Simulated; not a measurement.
# W2O4, PBE +U: a self-consistent calculation at fixed positions

Program: an electronic-structure code (development build), plane waves with its own PAW datasets. The cell is a known structure type with other elements put in, at an estimated volume. It was generated, and needn't be a real material.

## Input

Lengths are in Å, energies in eV and positions fractional. Keys for the starting density, mixing and convergence are left out.

```yaml
crystal:
  lattice:
    - [4.80626089, 0.0, 0.0]
    - [0.0, 4.80626089, 0.0]
    - [0.0, 0.0, 3.15940365]
  atoms:
    - { symbol: W, position: [0.0, 0.0, 0.0], spin: 2.0 }
    - { symbol: W, position: [0.5, 0.5, 0.5], spin: -2.0 }
    - { symbol: O, position: [0.304, 0.304, 0.0] }
    - { symbol: O, position: [0.696, 0.696, 0.0] }
    - { symbol: O, position: [0.804, 0.196, 0.5] }
    - { symbol: O, position: [0.196, 0.804, 0.5] }
kpoints:
  mp_grid: { grid: [4, 4, 6], shift: [0.5, 0.5, 0.0] }
magnetization:
  spin_polarized: true
scf:
  occupations: { method: fermi_dirac, width: 0.0302 }
hamiltonian:
  pseudopotentials: { kind: paw }
  xc: pbe
  hubbard:
    projectors: all-electron-ortho-atomic
    sites: [{ species: W, l: d, u_eff: 3.27 }]
basis:
  ecutwfc: 420
```

## Result

- Free energy: -23033.4745 eV per cell, -3838.9124 eV per atom (its zero depends on the PAW datasets)
- Energy extrapolated to zero smearing: -23033.4735 eV per cell
- Valence electrons: 52
- k-points at the start of the run: 24
- Spin: collinear
- Total spin moment of the cell: about -4.0 μB

Electrons near each atom are the smooth valence density's integral over a sphere (radii in Å: W 1.40, O 0.95). The spheres may overlap, only waves up to 11 Å⁻¹ are summed, and the values aren't ionic charges. The spin moments are the program's own, from other spheres that don't overlap.

| Atom | Electrons | Spin moment, μB |
|---|---|---|
| W 1 | 12.60 | -1.10 |
| W 2 | 12.60 | -1.10 |
| O 3 | 5.78 | 0.04 |
| O 4 | 5.78 | 0.04 |
| O 5 | 5.78 | 0.04 |
| O 6 | 5.78 | 0.04 |

Long-wave Fourier components of the smooth valence density, as its integral over the cell times exp(-iG·r), in electrons:

| h k l | d, Å | Re | Im |
|---|---|---|---|
| 1 1 0 | 3.398 | 18.4 | 0.00 |
| 1 -1 0 | 3.398 | 18.4 | 0.00 |
| 0 1 1 | 2.640 | 6.92 | 0.00 |
| 0 1 -1 | 2.640 | 6.92 | 0.00 |
| 1 0 1 | 2.640 | 6.92 | 0.00 |
| 1 0 -1 | 2.640 | 6.92 | 0.00 |
| 0 2 0 | 2.403 | -0.67 | 0.00 |
| 2 0 0 | 2.403 | -0.67 | 0.00 |
| 1 1 1 | 2.314 | -12.8 | 0.00 |
| 1 1 -1 | 2.314 | -12.8 | 0.00 |
| 1 -1 1 | 2.314 | 12.8 | 0.00 |
| 1 -1 -1 | 2.314 | 12.8 | 0.00 |
| 1 2 0 | 2.149 | 7.92 | 0.00 |
| 1 -2 0 | 2.149 | -7.92 | 0.00 |

This state isn't known to be the ground state.
